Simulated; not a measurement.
# Cs2Cl4Ag2, PBE: a self-consistent calculation at fixed positions

Program: an electronic-structure code (development build), plane waves with its own PAW datasets. The cell is a crystal's, with a point defect. It was generated, and needn't be a real material.

## Input

Lengths are in Å, energies in eV and positions fractional. Keys for the starting density, mixing and convergence are left out.

```yaml
crystal:
  lattice:
    - [0.043766, 4.468963, 0.028821]
    - [9.542141, -2.139332, -0.311009]
    - [0.177324, -0.037461, -5.758904]
  atoms:
    - { symbol: Cs, position: [0.583672, 0.15644, 0.75342] }
    - { symbol: Cs, position: [0.418541, 0.838935, 0.24697] }
    - { symbol: Cl, position: [0.198153, 0.409106, 0.234091] }
    - { symbol: Ag, position: [0.786681, 0.594581, 0.765388] }
    - { symbol: Cl, position: [0.965191, 0.84965, 0.753173] }
    - { symbol: Cl, position: [0.056057, 0.13908, 0.233421] }
    - { symbol: Ag, position: [0.260814, 0.447934, 0.737405] }
    - { symbol: Cl, position: [0.791196, 0.561676, 0.252162] }
kpoints:
  mp_grid: { grid: [4, 2, 3], shift: [0.0, 0.0, 0.5] }
magnetization:
  spin_polarized: false
scf:
  occupations: { method: fermi_dirac }
  lower_state_search: "off"
hamiltonian:
  pseudopotentials: { kind: paw }
  xc: pbe
basis:
  ecutwfc: 420
```

## Result

- Free energy: -30845.8807 eV per cell, -3855.7351 eV per atom (its zero depends on the PAW datasets)
- Energy extrapolated to zero smearing: -30845.8241 eV per cell
- Valence electrons: 84
- k-points at the start of the run: 14
- Spin: not polarised

Electrons near each atom are the smooth valence density's integral over a sphere (radii in Å: Cs 1.40, Cl 1.28, Ag 1.40). The spheres may overlap, only waves up to 11 Å⁻¹ are summed, and the values aren't ionic charges.

| Atom | Electrons |
|---|---|
| Cs 1 | 6.68 |
| Cs 2 | 6.69 |
| Cl 3 | 6.08 |
| Ag 4 | 18.02 |
| Cl 5 | 6.23 |
| Cl 6 | 6.17 |
| Ag 7 | 17.96 |
| Cl 8 | 6.12 |

Long-wave Fourier components of the smooth valence density, as its integral over the cell times exp(-iG·r), in electrons:

| h k l | d, Å | Re | Im |
|---|---|---|---|
| 0 1 0 | 9.549 | -27.2 | 3.70 |
| 0 0 1 | 5.750 | 1.79 | 21.6 |
| 0 1 1 | 5.067 | -3.67 | -18.5 |
| 0 1 -1 | 4.796 | 3.95 | 19.5 |
| 0 2 0 | 4.774 | 17.5 | -4.27 |
| 1 0 0 | 4.370 | 6.39 | -0.79 |
| 1 -1 0 | 4.331 | 12.6 | -1.06 |
| 0 2 1 | 3.791 | 4.01 | 9.48 |
| 1 1 0 | 3.693 | -17.3 | 3.22 |
| 1 -2 0 | 3.623 | -26.7 | -1.66 |
| 0 2 -1 | 3.566 | -4.55 | -13.1 |
| 1 -1 -1 | 3.506 | -8.09 | -9.81 |
| 1 0 1 | 3.480 | -4.83 | 1.82 |
| 1 0 -1 | 3.478 | 6.55 | 1.81 |

This state isn't known to be the ground state.
